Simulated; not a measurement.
# Al4Dy2, r2SCAN: a self-consistent calculation at fixed positions

Program: an electronic-structure code (development build), plane waves with its own PAW datasets. The cell is a known structure type with other elements put in, at an estimated volume. It was generated, and needn't be a real material.

## Input

Lengths are in Å, energies in eV and positions fractional. Keys for the starting density, mixing and convergence are left out.

```yaml
crystal:
  lattice:
    - [0.0, 3.957314, 3.957314]
    - [3.957314, 0.0, 3.957314]
    - [3.957314, 3.957314, 0.0]
  atoms:
    - { symbol: Al, position: [0.625, 0.625, 0.625] }
    - { symbol: Al, position: [0.125, 0.625, 0.625] }
    - { symbol: Al, position: [0.625, 0.625, 0.125] }
    - { symbol: Al, position: [0.625, 0.125, 0.625] }
    - { symbol: Dy, position: [0.0, 0.0, 0.0] }
    - { symbol: Dy, position: [0.25, 0.25, 0.25] }
kpoints:
  mp_grid: { grid: [4, 4, 4], shift: [0.0, 0.0, 0.0] }
magnetization:
  spin_polarized: false
scf:
  occupations: { method: fermi_dirac }
  lower_state_search: standard
hamiltonian:
  pseudopotentials: { kind: paw }
  xc: r2scan
basis:
  ecutwfc: 500
```

## Result

- Free energy: -23391.9534 eV per cell, -3898.6589 eV per atom (its zero depends on the PAW datasets)
- Energy extrapolated to zero smearing: -23391.6459 eV per cell
- Valence electrons: 52
- k-points at the start of the run: 36 (the crystal's symmetry wasn't imposed)
- Spin: not polarised

Electrons near each atom are the smooth valence density's integral over a sphere (radii in Å: Al 1.40, Dy 1.40). The spheres may overlap, only waves up to 11 Å⁻¹ are summed, and the values aren't ionic charges.

| Atom | Electrons |
|---|---|
| Al 1 | 2.12 |
| Al 2 | 2.12 |
| Al 3 | 2.12 |
| Al 4 | 2.12 |
| Dy 5 | 17.86 |
| Dy 6 | 17.86 |

Long-wave Fourier components of the smooth valence density, as its integral over the cell times exp(-iG·r), in electrons:

| h k l | d, Å | Re | Im |
|---|---|---|---|
| 0 0 1 | 4.569 | 13.7 | -13.7 |
| 0 1 0 | 4.569 | 13.7 | -13.7 |
| 1 0 0 | 4.569 | 13.7 | -13.7 |
| 1 1 1 | 4.569 | 13.7 | 13.7 |
| 0 1 -1 | 2.798 | 23.9 | 0.00 |
| 1 0 -1 | 2.798 | 23.9 | 0.00 |
| 1 1 2 | 2.798 | 23.9 | 0.00 |
| 1 2 1 | 2.798 | 23.9 | 0.00 |
| 1 -1 0 | 2.798 | 23.9 | 0.00 |
| 2 1 1 | 2.798 | 23.9 | 0.00 |
| 0 1 2 | 2.386 | 10.5 | 10.5 |
| 0 2 1 | 2.386 | 10.5 | 10.5 |
| 1 0 2 | 2.386 | 10.5 | 10.5 |
| 1 1 -1 | 2.386 | 10.5 | -10.5 |

This state isn't known to be the ground state.
